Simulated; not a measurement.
# Ge4Hf4Pt4, a composed functional: a self-consistent calculation at fixed positions

Program: an electronic-structure code (development build), plane waves with its own PAW datasets. The cell is a known structure type with other elements put in, then strained and with its atoms displaced. It was generated, and needn't be a real material.

## Input

Lengths are in Å, energies in eV and positions fractional. Keys for the starting density, mixing and convergence are left out.

```yaml
crystal:
  lattice:
    - [6.924111, -0.039271, 0.048343]
    - [-0.023284, 4.053332, -0.039229]
    - [0.055408, -0.075832, 7.651214]
  atoms:
    - { symbol: Ge, position: [0.759394, 0.313457, 0.669795] }
    - { symbol: Ge, position: [0.734788, 0.762703, 0.109475] }
    - { symbol: Ge, position: [0.27892, 0.27721, 0.867956] }
    - { symbol: Ge, position: [0.222108, 0.737152, 0.397769] }
    - { symbol: Hf, position: [1.7e-05, 0.224022, 0.199242] }
    - { symbol: Hf, position: [0.426231, 0.757768, 0.686987] }
    - { symbol: Hf, position: [0.539128, 0.252916, 0.278349] }
    - { symbol: Hf, position: [0.948131, 0.729173, 0.841669] }
    - { symbol: Pt, position: [0.138087, 0.27082, 0.578078] }
    - { symbol: Pt, position: [0.375628, 0.694754, 0.08647] }
    - { symbol: Pt, position: [0.698678, 0.166657, 0.956668] }
    - { symbol: Pt, position: [0.829739, 0.765966, 0.442123] }
kpoints:
  mp_grid: { grid: [3, 5, 3], shift: [0.0, 0.5, 0.5] }
magnetization:
  spin_polarized: false
scf:
  occupations: { method: fermi_dirac }
  lower_state_search: "off"
hamiltonian:
  pseudopotentials: { kind: paw }
  xc: { exchange: slater, correlation: pbe }
basis:
  ecutwfc: 420
```

## Result

- Free energy: -126915.1585 eV per cell, -10576.2632 eV per atom (its zero depends on the PAW datasets)
- Energy extrapolated to zero smearing: -126915.0585 eV per cell
- Valence electrons: 232
- k-points at the start of the run: 23
- Spin: not polarised

Electrons near each atom are the smooth valence density's integral over a sphere (radii in Å: Ge 1.40, Hf 1.40, Pt 1.40). The spheres may overlap, only waves up to 11 Å⁻¹ are summed, and the values aren't ionic charges.

| Atom | Electrons |
|---|---|
| Ge 1 | 13.38 |
| Ge 2 | 14.24 |
| Ge 3 | 13.33 |
| Ge 4 | 13.30 |
| Hf 5 | 23.90 |
| Hf 6 | 23.98 |
| Hf 7 | 23.98 |
| Hf 8 | 24.16 |
| Pt 9 | 17.12 |
| Pt 10 | 17.15 |
| Pt 11 | 17.68 |
| Pt 12 | 16.95 |

Long-wave Fourier components of the smooth valence density, as the integral over the cell of the density times exp(-iG·r), in electrons:

| h k l | d, Å | Re | Im |
|---|---|---|---|
| 0 0 1 | 7.650 | 9.29 | -1.38 |
| 1 0 0 | 6.923 | 3.08 | 8.92 |
| 1 0 1 | 5.169 | 4.65 | 18.4 |
| 1 0 -1 | 5.098 | -11.4 | 10.0 |
| 0 1 0 | 4.053 | -3.25 | 2.21 |
| 0 0 2 | 3.825 | -24.0 | -6.46 |
| 0 1 -1 | 3.610 | 26.3 | 2.92 |
| 0 1 1 | 3.553 | -18.0 | -9.39 |
| 1 -1 0 | 3.515 | -3.96 | 13.4 |
| 1 1 0 | 3.481 | 5.30 | 5.02 |
| 2 0 0 | 3.462 | 3.48 | 20.3 |
| 1 0 2 | 3.368 | 5.75 | 16.2 |
| 1 0 -2 | 3.328 | 10.2 | -11.6 |
| 1 -1 1 | 3.223 | 5.01 | -1.42 |

This state isn't known to be the ground state.
